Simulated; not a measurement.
# HgClO2, PBE: a self-consistent calculation at fixed positions

Program: an electronic-structure code (development build), plane waves with its own PAW datasets. The system is an isolated atom, molecule or cluster in a periodic box.

## Input

Lengths are in Å, energies in eV and positions fractional. Keys for the starting density, mixing and convergence are left out.

```yaml
crystal:
  lattice:
    - [15.269192, 0.0, 0.0]
    - [0.0, 15.269192, 0.0]
    - [0.0, 0.0, 15.269192]
  atoms:
    - { symbol: Hg, position: [0.5, 0.5, 0.5] }
    - { symbol: Cl, position: [0.651563672, 0.5, 0.5] }
    - { symbol: O, position: [0.44084617, 0.602457439, 0.5] }
    - { symbol: O, position: [0.44084617, 0.397542561, 0.5] }
kpoints:
  mp_grid: { grid: [1, 1, 1], shift: [0.0, 0.0, 0.0] }
magnetization:
  spin_polarized: false
scf:
  occupations: { method: fermi_dirac, width: 0.0186 }
  lower_state_search: "off"
hamiltonian:
  pseudopotentials: { kind: paw }
  xc: pbe
total_charge: 1
basis:
  ecutwfc: 420
```

## Result

- Free energy: -16009.3115 eV per cell, -4002.3279 eV per atom (its zero depends on the PAW datasets)
- Energy extrapolated to zero smearing: -16009.3047 eV per cell
- Valence electrons: 38
- k-points at the start of the run: 1
- Spin: not polarised

Electrons near each atom are the smooth valence density's integral over a sphere (radii in Å: Hg 1.40, Cl 1.28, O 0.95). The spheres may overlap, only waves up to 11 Å⁻¹ are summed, and the values aren't ionic charges.

| Atom | Electrons |
|---|---|
| Hg 1 | 19.17 |
| Cl 2 | 5.96 |
| O 3 | 5.38 |
| O 4 | 5.38 |

Long-wave Fourier components of the smooth valence density, as its integral over the cell times exp(-iG·r), in electrons:

| h k l | d, Å | Re | Im |
|---|---|---|---|
| 0 0 1 | 15.269 | -37.3 | 0.00 |
| 0 1 0 | 15.269 | -34.9 | 0.00 |
| 1 0 0 | 15.269 | -33.8 | 1.05 |
| 0 1 1 | 10.797 | 34.2 | 0.00 |
| 0 1 -1 | 10.797 | 34.2 | 0.00 |
| 1 0 1 | 10.797 | 33.1 | -0.97 |
| 1 0 -1 | 10.797 | 33.1 | -0.97 |
| 1 1 0 | 10.797 | 31.0 | -1.82 |
| 1 -1 0 | 10.797 | 31.0 | -1.82 |
| 1 1 1 | 8.816 | -30.4 | 1.72 |
| 1 1 -1 | 8.816 | -30.4 | 1.72 |
| 1 -1 1 | 8.816 | -30.4 | 1.72 |
| 1 -1 -1 | 8.816 | -30.4 | 1.72 |
| 0 0 2 | 7.635 | 35.2 | 0.00 |

This state isn't known to be the ground state.
